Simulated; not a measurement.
# Nd2Mg2, PBE +U: a self-consistent calculation at fixed positions

Program: an electronic-structure code (development build), plane waves with its own PAW datasets. The cell matches entry 1537774 of the Crystallography Open Database, at 1.012 times its volume per atom.

## Input

Lengths are in Å, energies in eV and positions fractional. Keys for the starting density, mixing and convergence are left out.

```yaml
crystal:
  lattice:
    - [3.88403181, 3.88403181, 0.0]
    - [0.0, 3.88403181, 3.88403181]
    - [3.88403181, 0.0, 3.88403181]
  atoms:
    - { symbol: Nd, position: [0.25, 0.25, 0.25], spin: 3.0 }
    - { symbol: Nd, position: [0.75, 0.75, 0.75], spin: 3.0 }
    - { symbol: Mg, position: [0.0, 0.0, 0.0], spin: 0.0 }
    - { symbol: Mg, position: [0.5, 0.5, 0.5], spin: 0.0 }
kpoints:
  mp_grid: { grid: [4, 4, 4], shift: [0.0, 0.0, 0.0] }
magnetization:
  spin_polarized: true
scf:
  occupations: { method: fermi_dirac }
hamiltonian:
  pseudopotentials: { kind: paw }
  xc: pbe
  hubbard:
    projectors: all-electron-ortho-atomic
    sites: [{ species: Nd, l: f, u: 3.88, j: 0.65 }]
basis:
  ecutwfc: 420
```

## Result

- Free energy: -18510.6163 eV per cell, -4627.6541 eV per atom (its zero depends on the PAW datasets)
- Energy extrapolated to zero smearing: -18510.5452 eV per cell
- Valence electrons: 48
- k-points at the start of the run: 36 (the crystal's symmetry wasn't imposed)
- Spin: collinear
- Total spin moment of the cell: about 7.2 μB

Electrons near each atom are the smooth valence density's integral over a sphere (radii in Å: Nd 1.40, Mg 1.40). The spheres may overlap, only waves up to 11 Å⁻¹ are summed, and the values aren't ionic charges. The spin moments are the program's own, from other spheres that don't overlap.

| Atom | Electrons | Spin moment, μB |
|---|---|---|
| Nd 1 | 11.46 | 3.25 |
| Nd 2 | 11.46 | 3.25 |
| Mg 3 | 8.95 | 0.04 |
| Mg 4 | 8.95 | 0.04 |

Long-wave Fourier components of the smooth valence density, as its integral over the cell times exp(-iG·r), in electrons:

| h k l | d, Å | Re | Im |
|---|---|---|---|
| 0 1 1 | 3.884 | -1.17 | 0.00 |
| 1 0 1 | 3.884 | -1.17 | 0.00 |
| 1 1 0 | 3.884 | -1.17 | 0.00 |
| 1 2 1 | 2.746 | 25.0 | 0.00 |
| 2 1 1 | 2.746 | 25.0 | 0.00 |
| 0 1 -1 | 2.746 | 25.0 | 0.00 |
| 1 0 -1 | 2.746 | 25.0 | 0.00 |
| 1 1 2 | 2.746 | 25.0 | 0.00 |
| 1 -1 0 | 2.746 | 25.0 | 0.00 |
| 0 0 2 | 2.242 | 3.93 | 0.00 |
| 0 2 0 | 2.242 | 3.92 | 0.00 |
| 2 0 0 | 2.242 | 3.93 | 0.00 |
| 2 2 2 | 2.242 | 3.93 | 0.00 |
| 0 2 2 | 1.942 | 17.3 | 0.00 |

This state isn't known to be the ground state. An open f shell has many self-consistent states, and a run often ends in a higher one.
